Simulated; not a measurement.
# Tl2Se4In2, r2SCAN: a self-consistent calculation at fixed positions

Program: an electronic-structure code (development build), plane waves with its own PAW datasets. The cell is a known structure type with other elements put in, at an estimated volume. It was generated, and needn't be a real material.

## Input

Lengths are in Å, energies in eV and positions fractional. Keys for the starting density, mixing and convergence are left out.

```yaml
crystal:
  lattice:
    - [3.947966, 0.0, 0.0]
    - [-1.973983, 3.419042, 0.0]
    - [0.0, 0.0, 15.449915]
  atoms:
    - { symbol: Tl, position: [0.3333, 0.6667, 0.5] }
    - { symbol: Se, position: [0.0, 0.0, 0.333] }
    - { symbol: Se, position: [0.0, 0.0, 0.667] }
    - { symbol: Se, position: [0.3333, 0.6667, 0.167] }
    - { symbol: Se, position: [0.3334, 0.6667, 0.833] }
    - { symbol: Tl, position: [0.0, 0.0, 0.0] }
    - { symbol: In, position: [0.6667, 0.3333, 0.25] }
    - { symbol: In, position: [0.6666, 0.3333, 0.75] }
kpoints:
  mp_grid: { grid: [5, 5, 2], shift: [0.0, 0.0, 0.5] }
magnetization:
  spin_polarized: false
scf:
  occupations: { method: fermi_dirac }
  lower_state_search: "off"
hamiltonian:
  pseudopotentials: { kind: paw }
  xc: r2scan
basis:
  ecutwfc: 500
```

## Result

- Free energy: -56057.0961 eV per cell, -7007.1370 eV per atom (its zero depends on the PAW datasets)
- Energy extrapolated to zero smearing: -56057.0955 eV per cell
- Valence electrons: 116
- k-points at the start of the run: 25
- Spin: not polarised

Electrons near each atom are the smooth valence density's integral over a sphere (radii in Å: Tl 1.40, Se 1.40, In 1.40). The spheres may overlap, only waves up to 11 Å⁻¹ are summed, and the values aren't ionic charges.

| Atom | Electrons |
|---|---|
| Tl 1 | 11.13 |
| Se 2 | 15.17 |
| Se 3 | 15.17 |
| Se 4 | 15.17 |
| Se 5 | 15.17 |
| Tl 6 | 11.13 |
| In 7 | 11.61 |
| In 8 | 11.61 |

Long-wave Fourier components of the smooth valence density, as the integral over the cell of the density times exp(-iG·r), in electrons:

| h k l | d, Å | Re | Im |
|---|---|---|---|
| 0 0 2 | 7.725 | -30.5 | 0.00 |
| 0 0 4 | 3.862 | 10.4 | 0.00 |
| 0 1 0 | 3.419 | 7.46 | 12.9 |
| 1 0 0 | 3.419 | 7.45 | -12.9 |
| 1 -1 0 | 3.419 | 7.45 | 12.9 |
| 0 1 1 | 3.338 | -5.99 | 3.46 |
| 0 1 -1 | 3.338 | -5.99 | 3.46 |
| 1 0 1 | 3.338 | -5.99 | -3.47 |
| 1 0 -1 | 3.338 | -5.99 | -3.45 |
| 1 -1 1 | 3.338 | -5.99 | 3.47 |
| 1 -1 -1 | 3.338 | -5.99 | 3.45 |
| 0 1 2 | 3.127 | 5.77 | 10.0 |
| 0 1 -2 | 3.127 | 5.77 | 10.0 |
| 1 0 2 | 3.127 | 5.78 | -10.0 |

This state isn't known to be the ground state.
